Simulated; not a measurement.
# Cs2U2Ag2S6, a composed functional: a self-consistent calculation at fixed positions

Program: an electronic-structure code (development build), plane waves with its own PAW datasets. The cell is a known structure type with other elements put in, at an estimated volume. It was generated, and needn't be a real material.

## Input

Lengths are in Å, energies in eV and positions fractional. Keys for the starting density, mixing and convergence are left out.

```yaml
crystal:
  lattice:
    - [4.099136, 0.0, 0.0]
    - [2.049568, -7.608031, 0.0]
    - [0.0, 0.0, -10.535916]
  atoms:
    - { symbol: Cs, position: [0.74485, 0.5103, 0.75] }
    - { symbol: Cs, position: [0.25515, 0.4897, 0.25] }
    - { symbol: U, position: [0.0, 0.0, 0.0] }
    - { symbol: U, position: [0.0, 0.0, 0.5] }
    - { symbol: Ag, position: [0.45835, 0.0833, 0.75] }
    - { symbol: Ag, position: [0.54165, 0.9167, 0.25] }
    - { symbol: S, position: [0.06044, 0.87912, 0.75] }
    - { symbol: S, position: [0.93956, 0.12088, 0.25] }
    - { symbol: S, position: [0.37864, 0.24272, 0.96002] }
    - { symbol: S, position: [0.62136, 0.75728, 0.46002] }
    - { symbol: S, position: [0.62136, 0.75728, 0.03998] }
    - { symbol: S, position: [0.37864, 0.24272, 0.53998] }
kpoints:
  mp_grid: { grid: [5, 3, 2], shift: [0.5, 0.0, 0.0] }
magnetization:
  spin_polarized: false
scf:
  occupations: { method: gaussian, width: 0.1877 }
  lower_state_search: standard
hamiltonian:
  pseudopotentials: { kind: paw }
  xc: { exchange: r2scan, correlation: pbesol }
basis:
  ecutwfc: 500
```

## Result

- Free energy: -60314.7079 eV per cell, -5026.2257 eV per atom (its zero depends on the PAW datasets)
- Energy extrapolated to zero smearing: -60314.6525 eV per cell
- Valence electrons: 120
- k-points at the start of the run: 16
- Spin: not polarised

Electrons near each atom are the smooth valence density's integral over a sphere (radii in Å: Cs 1.40, U 1.40, Ag 1.40, S 1.32). The spheres may overlap, only waves up to 11 Å⁻¹ are summed, and the values aren't ionic charges.

| Atom | Electrons |
|---|---|
| Cs 1 | 6.70 |
| Cs 2 | 6.70 |
| U 3 | 10.79 |
| U 4 | 10.79 |
| Ag 5 | 18.15 |
| Ag 6 | 18.15 |
| S 7 | 5.44 |
| S 8 | 5.44 |
| S 9 | 5.40 |
| S 10 | 5.40 |
| S 11 | 5.40 |
| S 12 | 5.40 |

Long-wave Fourier components of the smooth valence density, as the integral over the cell of the density times exp(-iG·r), in electrons:

| h k l | d, Å | Re | Im |
|---|---|---|---|
| 0 1 0 | 7.608 | 48.2 | 0.00 |
| 0 1 1 | 6.168 | 14.2 | 0.00 |
| 0 1 -1 | 6.168 | -14.2 | 0.00 |
| 0 0 2 | 5.268 | -17.9 | 0.00 |
| 0 1 2 | 4.331 | -4.89 | 0.00 |
| 0 1 -2 | 4.331 | -4.89 | 0.00 |
| 1 0 0 | 3.958 | -17.4 | 0.00 |
| 1 1 0 | 3.958 | -17.4 | 0.00 |
| 0 2 0 | 3.804 | 23.9 | 0.00 |
| 1 0 1 | 3.705 | 4.06 | 0.00 |
| 1 0 -1 | 3.705 | -4.06 | 0.00 |
| 1 1 1 | 3.705 | -4.06 | 0.00 |
| 1 1 -1 | 3.705 | 4.06 | 0.00 |
| 0 2 1 | 3.578 | 18.9 | 0.00 |

This state isn't known to be the ground state.
